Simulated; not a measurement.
# F6TlNa3, PBE: a self-consistent calculation at fixed positions

Program: an electronic-structure code (development build), plane waves with its own PAW datasets. The cell is a known structure type with other elements put in, then strained and with its atoms displaced. It was generated, and needn't be a real material.

## Input

Lengths are in Å, energies in eV and positions fractional. Keys for the starting density, mixing and convergence are left out.

```yaml
crystal:
  lattice:
    - [0.038184, 6.024237, 0.11785]
    - [5.993082, 0.038184, 0.022605]
    - [2.999586, 2.947553, -4.224117]
  atoms:
    - { symbol: F, position: [0.979448, 0.271126, 0.004705] }
    - { symbol: F, position: [0.301892, 0.011776, 0.976104] }
    - { symbol: F, position: [0.016454, 0.752531, 0.992686] }
    - { symbol: F, position: [0.709508, 0.001873, 0.986776] }
    - { symbol: Tl, position: [0.002396, 0.004197, 0.005495] }
    - { symbol: F, position: [0.214509, 0.176197, 0.589046] }
    - { symbol: F, position: [0.789726, 0.779412, 0.423294] }
    - { symbol: Na, position: [0.502443, 0.536187, 0.955254] }
    - { symbol: Na, position: [0.736288, 0.228817, 0.51951] }
    - { symbol: Na, position: [0.24444, 0.770185, 0.479672] }
kpoints:
  mp_grid: { grid: [4, 4, 4], shift: [0.5, 0.5, 0.0] }
magnetization:
  spin_polarized: false
scf:
  occupations: { method: fermi_dirac }
  lower_state_search: "off"
hamiltonian:
  pseudopotentials: { kind: paw }
  xc: pbe
basis:
  ecutwfc: 420
```

## Result

- Free energy: -20737.3836 eV per cell, -2073.7384 eV per atom (its zero depends on the PAW datasets)
- Energy extrapolated to zero smearing: -20737.3475 eV per cell
- Valence electrons: 82
- k-points at the start of the run: 32
- Spin: not polarised

Electrons near each atom are the smooth valence density's integral over a sphere (radii in Å: F 0.96, Tl 1.40, Na 1.40). The spheres may overlap, only waves up to 11 Å⁻¹ are summed, and the values aren't ionic charges.

| Atom | Electrons |
|---|---|
| F 1 | 7.08 |
| F 2 | 6.96 |
| F 3 | 7.18 |
| F 4 | 6.87 |
| Tl 5 | 16.35 |
| F 6 | 6.88 |
| F 7 | 6.88 |
| Na 8 | 8.17 |
| Na 9 | 8.21 |
| Na 10 | 8.17 |

Long-wave Fourier components of the smooth valence density, as its integral over the cell times exp(-iG·r), in electrons:

| h k l | d, Å | Re | Im |
|---|---|---|---|
| 1 0 0 | 5.022 | 13.9 | 0.24 |
| 0 1 0 | 4.930 | 20.7 | 1.52 |
| 0 1 1 | 4.897 | 16.2 | 0.31 |
| 1 0 1 | 4.841 | 13.9 | -2.73 |
| 0 0 1 | 4.292 | 15.6 | 3.72 |
| 1 1 1 | 4.274 | 10.8 | -0.40 |
| 1 -1 0 | 4.221 | 8.44 | -1.32 |
| 1 1 0 | 3.079 | 14.3 | -2.01 |
| 1 -1 -1 | 3.043 | 11.2 | 1.95 |
| 2 0 1 | 3.010 | 39.1 | 2.06 |
| 0 2 1 | 2.996 | 37.7 | 2.82 |
| 1 1 2 | 2.980 | 13.4 | 1.33 |
| 1 -1 1 | 2.976 | 12.5 | 5.05 |
| 1 0 -1 | 2.624 | 1.73 | 2.43 |

This state isn't known to be the ground state.
